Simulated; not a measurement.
# Nb4C4, a composed functional: a self-consistent calculation at fixed positions

Program: an electronic-structure code (development build), plane waves with its own PAW datasets. The cell is strained, with displaced atoms. It was generated, and needn't be a real material.

## Input

Lengths are in Å, energies in eV and positions fractional. Keys for the starting density, mixing and convergence are left out.

```yaml
crystal:
  lattice:
    - [-2.159849, 2.129491, 4.257079]
    - [2.150512, -2.145413, 4.260372]
    - [2.149264, 2.131536, -0.006315]
  atoms:
    - { symbol: Nb, position: [0.009241, 0.038299, 0.999316] }
    - { symbol: Nb, position: [0.001336, 0.501454, 0.520818] }
    - { symbol: Nb, position: [0.521907, 0.986345, 0.442045] }
    - { symbol: Nb, position: [0.509772, 0.480356, 0.017879] }
    - { symbol: C, position: [0.240104, 0.243872, 0.056733] }
    - { symbol: C, position: [0.250404, 0.718292, 0.461219] }
    - { symbol: C, position: [0.760709, 0.222669, 0.483522] }
    - { symbol: C, position: [0.746761, 0.741448, 0.995878] }
kpoints:
  mp_grid: { grid: [2, 2, 4], shift: [0, 0, 0] }
magnetization:
  spin_polarized: false
scf:
  occupations: { method: fermi_dirac, width: 0.0214 }
hamiltonian:
  pseudopotentials: { kind: paw }
  xc:
    exchange: pbe
    correlation: pbe
    exx: { coeff: 0.115, omega: 0.136 }
basis:
  ecutwfc: 420
```

## Result

The hybrid ran on the mesh above. Its free energy and density were then corrected to a 4×4×6 mesh, by adding the change that a PBE run showed between the two meshes.

- Free energy: -19217.3843 eV per cell, -2402.1730 eV per atom (its zero depends on the PAW datasets)
- Valence electrons: 68
- k-points at the start of the run: 12
- Spin: not polarised

Electrons near each atom are the smooth valence density's integral over a sphere (radii in Å: Nb 1.40, C 1.06). The spheres may overlap, only waves up to 11 Å⁻¹ are summed, and the values aren't ionic charges.

| Atom | Electrons |
|---|---|
| Nb 1 | 12.47 |
| Nb 2 | 12.34 |
| Nb 3 | 12.34 |
| Nb 4 | 12.24 |
| C 5 | 4.47 |
| C 6 | 4.19 |
| C 7 | 4.43 |
| C 8 | 4.29 |

Long-wave Fourier components of the smooth valence density, as its integral over the cell times exp(-iG·r), in electrons:

| h k l | d, Å | Re | Im |
|---|---|---|---|
| 0 1 0 | 4.946 | -0.40 | -2.70 |
| 1 0 0 | 4.941 | 0.47 | 1.33 |
| 1 1 0 | 4.259 | -0.47 | -1.12 |
| 1 -1 0 | 3.035 | 0.06 | 2.63 |
| 0 0 1 | 3.027 | 0.43 | -4.04 |
| 1 0 -1 | 2.592 | 0.36 | -4.03 |
| 0 1 1 | 2.587 | -0.12 | -4.52 |
| 0 1 -1 | 2.577 | 0.69 | -0.30 |
| 1 2 0 | 2.573 | -1.01 | -4.44 |
| 2 1 0 | 2.571 | -0.27 | -2.89 |
| 1 0 1 | 2.571 | -1.12 | 2.76 |
| 0 2 0 | 2.473 | 13.0 | -2.16 |
| 1 1 -1 | 2.472 | 13.0 | -3.11 |
| 2 0 0 | 2.470 | 13.4 | -2.88 |

This state isn't known to be the ground state.
